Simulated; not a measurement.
# B4Ca2, PBE: a self-consistent calculation at fixed positions

Program: an electronic-structure code (development build), plane waves with its own PAW datasets. The cell is a slab in vacuum. It was generated, and needn't be a real material.

## Input

Lengths are in Å, energies in eV and positions fractional. Keys for the starting density, mixing and convergence are left out.

```yaml
crystal:
  lattice:
    - [5.21139, 0.0, 0.0]
    - [0.004798, -5.48218, 0.0]
    - [0.0, 0.0, 10.820519]
  atoms:
    - { symbol: B, position: [0.084219, 0.873563, 0.215824] }
    - { symbol: B, position: [0.445935, 0.919603, 0.204992] }
    - { symbol: B, position: [0.552175, 0.568244, 0.150252] }
    - { symbol: B, position: [0.950293, 0.577195, 0.156661] }
    - { symbol: Ca, position: [0.227878, 0.257619, 0.078721] }
    - { symbol: Ca, position: [0.75478, 0.901763, 0.031652] }
kpoints:
  mp_grid: { grid: [4, 4, 1], shift: [0.5, 0.5, 0.0] }
magnetization:
  spin_polarized: false
scf:
  occupations: { method: fermi_dirac }
  lower_state_search: "off"
hamiltonian:
  pseudopotentials: { kind: paw }
  xc: pbe
basis:
  ecutwfc: 420
```

## Result

- Free energy: -4247.5754 eV per cell, -707.9292 eV per atom (its zero depends on the PAW datasets)
- Energy extrapolated to zero smearing: -4247.4964 eV per cell
- Valence electrons: 32
- k-points at the start of the run: 8
- Spin: not polarised

Electrons near each atom are the smooth valence density's integral over a sphere (radii in Å: B 1.15, Ca 1.40). The spheres may overlap, only waves up to 11 Å⁻¹ are summed, and the values aren't ionic charges.

| Atom | Electrons |
|---|---|
| B 1 | 2.47 |
| B 2 | 2.42 |
| B 3 | 2.35 |
| B 4 | 2.51 |
| Ca 5 | 8.62 |
| Ca 6 | 8.64 |

Long-wave Fourier components of the smooth valence density, as its integral over the cell times exp(-iG·r), in electrons:

| h k l | d, Å | Re | Im |
|---|---|---|---|
| 0 0 1 | 10.820 | 21.9 | -16.7 |
| 0 1 0 | 5.482 | 5.44 | 1.63 |
| 0 0 2 | 5.410 | 5.96 | -16.8 |
| 1 0 0 | 5.211 | 1.11 | -0.40 |
| 0 1 1 | 4.890 | 5.69 | -1.73 |
| 0 1 -1 | 4.890 | 2.82 | 0.72 |
| 1 0 1 | 4.695 | -1.78 | 0.69 |
| 1 0 -1 | 4.695 | 3.50 | 1.62 |
| 0 1 2 | 3.851 | 1.88 | -2.75 |
| 0 1 -2 | 3.851 | 4.88 | -2.10 |
| 1 1 0 | 3.779 | -10.2 | 3.19 |
| 1 -1 0 | 3.776 | 9.56 | 3.87 |
| 1 0 2 | 3.753 | -2.02 | 2.89 |
| 1 0 -2 | 3.753 | 3.09 | 3.97 |

This state isn't known to be the ground state.
